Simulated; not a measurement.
# F6CrHg, BLYP +U: a self-consistent calculation at fixed positions

Program: an electronic-structure code (development build), plane waves with its own PAW datasets. The cell is strained, with displaced atoms. It was generated, and needn't be a real material.

## Input

Lengths are in Å, energies in eV and positions fractional. Keys for the starting density, mixing and convergence are left out.

```yaml
crystal:
  lattice:
    - [5.365789, 0.096326, 0.041087]
    - [-2.599473, 4.455187, 0.053339]
    - [-0.017516, -2.923124, 4.545518]
  atoms:
    - { symbol: F, position: [0.239178, 0.876755, 0.777534] }
    - { symbol: F, position: [0.939617, 0.191374, 0.820863] }
    - { symbol: F, position: [0.59713, 0.521454, 0.767204] }
    - { symbol: F, position: [0.773926, 0.122525, 0.214413] }
    - { symbol: F, position: [0.072604, 0.863617, 0.236295] }
    - { symbol: F, position: [0.329427, 0.417628, 0.227556] }
    - { symbol: Cr, position: [0.96072, 0.979918, 0.014039] }
    - { symbol: Hg, position: [0.466348, 0.003616, 0.498386] }
kpoints:
  mp_grid: { grid: [4, 5, 4], shift: [0.5, 0.0, 0.0] }
magnetization:
  spin_polarized: false
scf:
  occupations: { method: cold, width: 0.0443 }
  lower_state_search: "off"
hamiltonian:
  pseudopotentials: { kind: paw }
  xc: blyp
  hubbard:
    projectors: all-electron-ortho-atomic
    sites: [{ species: Cr, l: d, u: 6.18, j: 0.58 }]
basis:
  ecutwfc: 420
```

## Result

- Free energy: -22083.0165 eV per cell, -2760.3771 eV per atom (its zero depends on the PAW datasets)
- Energy extrapolated to zero smearing: -22083.0165 eV per cell
- Valence electrons: 76
- k-points at the start of the run: 40
- Spin: not polarised

Electrons near each atom are the smooth valence density's integral over a sphere (radii in Å: F 0.96, Cr 1.40, Hg 1.40). The spheres may overlap, only waves up to 11 Å⁻¹ are summed, and the values aren't ionic charges.

| Atom | Electrons |
|---|---|
| F 1 | 6.70 |
| F 2 | 6.68 |
| F 3 | 6.72 |
| F 4 | 6.79 |
| F 5 | 6.75 |
| F 6 | 6.69 |
| Cr 7 | 15.12 |
| Hg 8 | 18.50 |

Eigenvalues of the Hubbard occupation matrices (for one spin):

- Cr 7 3d: 0.17 0.19 0.32 0.34 0.97

Long-wave Fourier components of the smooth valence density, as its integral over the cell times exp(-iG·r), in electrons:

| h k l | d, Å | Re | Im |
|---|---|---|---|
| 0 0 1 | 4.593 | 2.55 | -1.53 |
| 1 0 0 | 4.474 | -0.01 | -3.13 |
| 1 -1 0 | 4.313 | 0.55 | -1.28 |
| 0 1 -1 | 4.236 | -0.66 | 2.83 |
| 0 1 0 | 3.825 | 28.2 | -2.28 |
| 1 0 -1 | 3.818 | 27.8 | 9.76 |
| 1 -1 1 | 3.781 | 28.2 | 4.52 |
| 1 0 1 | 2.816 | 20.5 | 2.01 |
| 1 -1 -1 | 2.748 | 16.2 | 8.10 |
| 0 1 -2 | 2.692 | 16.5 | 2.12 |
| 2 -1 0 | 2.681 | 4.49 | 7.86 |
| 1 1 -1 | 2.659 | 2.28 | 2.60 |
| 1 -2 1 | 2.579 | 7.23 | 1.49 |
| 0 1 1 | 2.385 | -3.07 | -3.73 |

This state isn't known to be the ground state.
